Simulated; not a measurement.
# V2PrP2, r2SCAN: a self-consistent calculation at fixed positions

Program: an electronic-structure code (development build), plane waves with its own PAW datasets. The cell is a known structure type with other elements put in, at an estimated volume. It was generated, and needn't be a real material.

## Input

Lengths are in Å, energies in eV and positions fractional. Keys for the starting density, mixing and convergence are left out.

```yaml
crystal:
  lattice:
    - [0.0, 4.01347648, 0.0]
    - [4.01347648, 0.0, 0.0]
    - [2.00673874, 2.00673874, -4.85490385]
  atoms:
    - { symbol: V, position: [0.75, 0.25, 0.5] }
    - { symbol: V, position: [0.25, 0.75, 0.5] }
    - { symbol: Pr, position: [0.0, 0.0, 0.0] }
    - { symbol: P, position: [0.376, 0.376, 0.248] }
    - { symbol: P, position: [0.624, 0.624, 0.752] }
kpoints:
  mp_grid: { grid: [5, 5, 4], shift: [0.0, 0.0, 0.0] }
magnetization:
  spin_polarized: false
scf:
  occupations: { method: tetrahedron }
  lower_state_search: standard
hamiltonian:
  pseudopotentials: { kind: paw }
  xc: r2scan
basis:
  ecutwfc: 500
```

## Result

- Free energy: -14304.5987 eV per cell, -2860.9197 eV per atom (its zero depends on the PAW datasets)
- Valence electrons: 49
- k-points at the start of the run: 33
- Spin: not polarised

Electrons near each atom are the smooth valence density's integral over a sphere (radii in Å: V 1.40, Pr 1.40, P 1.39). The spheres may overlap, only waves up to 11 Å⁻¹ are summed, and the values aren't ionic charges.

| Atom | Electrons |
|---|---|
| V 1 | 12.67 |
| V 2 | 12.67 |
| Pr 3 | 10.52 |
| P 4 | 5.13 |
| P 5 | 5.13 |

Long-wave Fourier components of the smooth valence density, as its integral over the cell times exp(-iG·r), in electrons:

| h k l | d, Å | Re | Im |
|---|---|---|---|
| 0 0 1 | 4.855 | -12.5 | 0.00 |
| 0 1 0 | 3.709 | 3.59 | 0.00 |
| 0 1 1 | 3.709 | 3.60 | 0.00 |
| 1 0 0 | 3.709 | 3.59 | 0.00 |
| 1 0 1 | 3.709 | 3.60 | 0.00 |
| 1 -1 0 | 2.838 | -7.80 | 0.00 |
| 1 1 1 | 2.838 | -7.80 | 0.00 |
| 0 1 2 | 2.519 | 5.74 | 0.00 |
| 1 0 2 | 2.519 | 5.74 | 0.00 |
| 0 1 -1 | 2.519 | 5.74 | 0.00 |
| 1 0 -1 | 2.519 | 5.74 | 0.00 |
| 1 1 2 | 2.450 | 18.0 | 0.00 |
| 1 -1 1 | 2.450 | 18.0 | 0.00 |
| 1 -1 -1 | 2.450 | 18.0 | 0.00 |

This state isn't known to be the ground state.
